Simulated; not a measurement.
# Rb4Ga4H8, r2SCAN: a self-consistent calculation at fixed positions

Program: an electronic-structure code (development build), plane waves with its own PAW datasets. The cell is strained, with displaced atoms. It was generated, and needn't be a real material.

## Input

Lengths are in Å, energies in eV and positions fractional. Keys for the starting density, mixing and convergence are left out.

```yaml
crystal:
  lattice:
    - [7.632381, 0.127892, 0.089705]
    - [0.076935, 4.469204, 0.113655]
    - [0.114895, 0.241987, 9.353456]
  atoms:
    - { symbol: Rb, position: [0.363338, 0.275167, 0.170258] }
    - { symbol: Rb, position: [0.127353, 0.727392, 0.675707] }
    - { symbol: Rb, position: [0.863158, 0.206022, 0.327085] }
    - { symbol: Rb, position: [0.623883, 0.758974, 0.836332] }
    - { symbol: Ga, position: [0.431695, 0.276165, 0.516533] }
    - { symbol: Ga, position: [0.028747, 0.772833, 0.034061] }
    - { symbol: Ga, position: [0.966265, 0.192934, 0.95593] }
    - { symbol: Ga, position: [0.562795, 0.743429, 0.473493] }
    - { symbol: H, position: [0.20969, 0.247345, 0.483314] }
    - { symbol: H, position: [0.273722, 0.742135, 0.978175] }
    - { symbol: H, position: [0.738213, 0.217451, 0.030157] }
    - { symbol: H, position: [0.800619, 0.73477, 0.521858] }
    - { symbol: H, position: [0.067769, 0.783882, 0.217335] }
    - { symbol: H, position: [0.404481, 0.2431, 0.71005] }
    - { symbol: H, position: [0.611315, 0.756541, 0.294229] }
    - { symbol: H, position: [0.893358, 0.252605, 0.813157] }
kpoints:
  mp_grid: { grid: [3, 4, 2], shift: [0.5, 0.5, 0.0] }
magnetization:
  spin_polarized: false
scf:
  occupations: { method: gaussian, width: 0.0115 }
  lower_state_search: "off"
hamiltonian:
  pseudopotentials: { kind: paw }
  xc: r2scan
basis:
  ecutwfc: 500
```

## Result

- Free energy: -28403.0322 eV per cell, -1775.1895 eV per atom (its zero depends on the PAW datasets)
- Energy extrapolated to zero smearing: -28403.0322 eV per cell
- Valence electrons: 96
- k-points at the start of the run: 12
- Spin: not polarised

Electrons near each atom are the smooth valence density's integral over a sphere (radii in Å: Rb 1.40, Ga 1.40, H 0.66). The spheres may overlap, only waves up to 11 Å⁻¹ are summed, and the values aren't ionic charges.

| Atom | Electrons |
|---|---|
| Rb 1 | 7.46 |
| Rb 2 | 7.48 |
| Rb 3 | 7.48 |
| Rb 4 | 7.47 |
| Ga 5 | 12.21 |
| Ga 6 | 12.40 |
| Ga 7 | 12.67 |
| Ga 8 | 12.19 |
| H 9 | 0.65 |
| H 10 | 0.62 |
| H 11 | 0.63 |
| H 12 | 0.62 |
| H 13 | 0.65 |
| H 14 | 0.63 |
| H 15 | 0.66 |
| H 16 | 0.74 |

Long-wave Fourier components of the smooth valence density, as its integral over the cell times exp(-iG·r), in electrons:

| h k l | d, Å | Re | Im |
|---|---|---|---|
| 0 0 1 | 9.342 | 0.22 | -0.20 |
| 1 0 0 | 7.628 | 1.85 | 0.16 |
| 1 0 1 | 5.975 | 35.3 | 1.76 |
| 1 0 -1 | 5.844 | 33.6 | -0.56 |
| 0 0 2 | 4.671 | 27.6 | 3.13 |
| 0 1 0 | 4.463 | 3.62 | 0.93 |
| 0 1 1 | 4.109 | -2.42 | 0.03 |
| 1 0 2 | 4.024 | -18.7 | -0.54 |
| 0 1 -1 | 3.950 | 15.3 | 1.39 |
| 1 0 -2 | 3.944 | 17.2 | 0.48 |
| 1 1 0 | 3.909 | 3.25 | 4.09 |
| 2 0 0 | 3.814 | 29.1 | 1.36 |
| 1 -1 0 | 3.798 | 12.0 | 3.13 |
| 1 1 1 | 3.680 | 13.7 | -0.49 |

This state isn't known to be the ground state.
